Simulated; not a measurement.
# H2Ga2Ba2Ge2, r2SCAN: a self-consistent calculation at fixed positions

Program: an electronic-structure code (development build), plane waves with its own PAW datasets. The cell is a crystal's, with a point defect. It was generated, and needn't be a real material.

## Input

Lengths are in Å, energies in eV and positions fractional. Keys for the starting density, mixing and convergence are left out.

```yaml
crystal:
  lattice:
    - [6.512762, 3.692337, -0.028412]
    - [-2.175396, 3.70009, 0.029883]
    - [-0.035095, 0.021285, 5.04894]
  atoms:
    - { symbol: H, position: [0.320792, 0.018317, 0.529665] }
    - { symbol: Ga, position: [0.829846, 0.477778, 0.572729] }
    - { symbol: Ba, position: [0.013336, 0.993372, 0.007824] }
    - { symbol: Ba, position: [0.493285, 0.507729, 0.004191] }
    - { symbol: Ge, position: [0.174562, 0.509516, 0.440459] }
    - { symbol: Ge, position: [0.682229, 0.005241, 0.451707] }
    - { symbol: H, position: [0.327655, 0.010114, 0.867691] }
    - { symbol: Ga, position: [0.842024, 0.516005, 0.89707] }
kpoints:
  mp_grid: { grid: [3, 4, 4], shift: [0.0, 0.5, 0.5] }
magnetization:
  spin_polarized: false
scf:
  occupations: { method: fermi_dirac }
  lower_state_search: "off"
hamiltonian:
  pseudopotentials: { kind: paw }
  xc: r2scan
basis:
  ecutwfc: 500
```

## Result

- Free energy: -28137.7607 eV per cell, -3517.2201 eV per atom (its zero depends on the PAW datasets)
- Energy extrapolated to zero smearing: -28137.7053 eV per cell
- Valence electrons: 76
- k-points at the start of the run: 24
- Spin: not polarised

Electrons near each atom are the smooth valence density's integral over a sphere (radii in Å: H 0.66, Ga 1.40, Ba 1.40, Ge 1.40). The spheres may overlap, only waves up to 11 Å⁻¹ are summed, and the values aren't ionic charges.

| Atom | Electrons |
|---|---|
| H 1 | 0.46 |
| Ga 2 | 13.93 |
| Ba 3 | 7.64 |
| Ba 4 | 7.46 |
| Ge 5 | 12.72 |
| Ge 6 | 12.92 |
| H 7 | 0.63 |
| Ga 8 | 14.10 |

Long-wave Fourier components of the smooth valence density, as the integral over the cell of the density times exp(-iG·r), in electrons:

| h k l | d, Å | Re | Im |
|---|---|---|---|
| 1 0 0 | 7.486 | 12.1 | 18.3 |
| 0 0 1 | 5.048 | -10.9 | 4.06 |
| 0 1 0 | 4.291 | -19.4 | 0.25 |
| 1 0 -1 | 4.200 | 9.14 | -6.91 |
| 1 0 1 | 4.171 | -9.50 | 2.47 |
| 1 -1 0 | 3.748 | -12.2 | 0.22 |
| 2 0 0 | 3.743 | -14.5 | 1.86 |
| 1 1 0 | 3.698 | -9.89 | 0.89 |
| 0 1 1 | 3.292 | 0.65 | -6.54 |
| 0 1 -1 | 3.247 | 0.24 | 10.7 |
| 1 -1 -1 | 3.033 | 2.70 | -13.7 |
| 2 0 -1 | 3.018 | 33.8 | 14.8 |
| 2 0 1 | 2.996 | 5.47 | 12.6 |
| 1 1 1 | 2.995 | 26.8 | -17.8 |

This state isn't known to be the ground state.
